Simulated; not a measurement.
# Ca2Y4, r2SCAN: a self-consistent calculation at fixed positions

Program: an electronic-structure code (development build), plane waves with its own PAW datasets. The cell is a known structure type with other elements put in, then strained and with its atoms displaced. It was generated, and needn't be a real material.

## Input

Lengths are in Å, energies in eV and positions fractional. Keys for the starting density, mixing and convergence are left out.

```yaml
crystal:
  lattice:
    - [-0.024654, 4.42948, 4.489955]
    - [4.443307, -0.006896, 4.472197]
    - [4.47072, 4.439134, -0.034309]
  atoms:
    - { symbol: Ca, position: [0.128063, 0.129261, 0.11255] }
    - { symbol: Ca, position: [0.86342, 0.874459, 0.880386] }
    - { symbol: "Y", position: [0.503627, 0.50522, 0.481625] }
    - { symbol: "Y", position: [0.989828, 0.499003, 0.513199] }
    - { symbol: "Y", position: [0.503281, 0.487737, 0.99929] }
    - { symbol: "Y", position: [0.496177, 0.997507, 0.492558] }
kpoints:
  mp_grid: { grid: [4, 4, 4], shift: [0.5, 0.0, 0.5] }
magnetization:
  spin_polarized: false
scf:
  occupations: { method: fermi_dirac }
  lower_state_search: "off"
hamiltonian:
  pseudopotentials: { kind: paw }
  xc: r2scan
basis:
  ecutwfc: 500
```

## Result

- Free energy: -19079.8957 eV per cell, -3179.9826 eV per atom (its zero depends on the PAW datasets)
- Energy extrapolated to zero smearing: -19079.7911 eV per cell
- Valence electrons: 64
- k-points at the start of the run: 32
- Spin: not polarised

Electrons near each atom are the smooth valence density's integral over a sphere (radii in Å: Ca 1.40, Y 1.40). The spheres may overlap, only waves up to 11 Å⁻¹ are summed, and the values aren't ionic charges.

| Atom | Electrons |
|---|---|
| Ca 1 | 8.41 |
| Ca 2 | 8.41 |
| Y 3 | 9.06 |
| Y 4 | 9.05 |
| Y 5 | 9.05 |
| Y 6 | 9.06 |

Long-wave Fourier components of the smooth valence density, as its integral over the cell times exp(-iG·r), in electrons:

| h k l | d, Å | Re | Im |
|---|---|---|---|
| 0 0 1 | 5.187 | -4.68 | -0.36 |
| 1 0 0 | 5.172 | -5.91 | 0.99 |
| 0 1 0 | 5.145 | -5.49 | -0.41 |
| 1 1 1 | 5.134 | 5.25 | 0.20 |
| 1 1 0 | 4.498 | -0.89 | -0.84 |
| 0 1 1 | 4.469 | 0.59 | -1.04 |
| 1 0 1 | 4.438 | 0.10 | 1.50 |
| 1 0 -1 | 3.189 | 11.8 | -1.48 |
| 0 1 -1 | 3.165 | 11.7 | -0.93 |
| 2 1 1 | 3.153 | -11.7 | -1.08 |
| 1 2 1 | 3.152 | -11.7 | -0.32 |
| 1 1 2 | 3.150 | -11.7 | 0.38 |
| 1 -1 0 | 3.148 | 11.7 | -0.39 |
| 1 1 -1 | 2.719 | 15.5 | 1.64 |

This state isn't known to be the ground state.
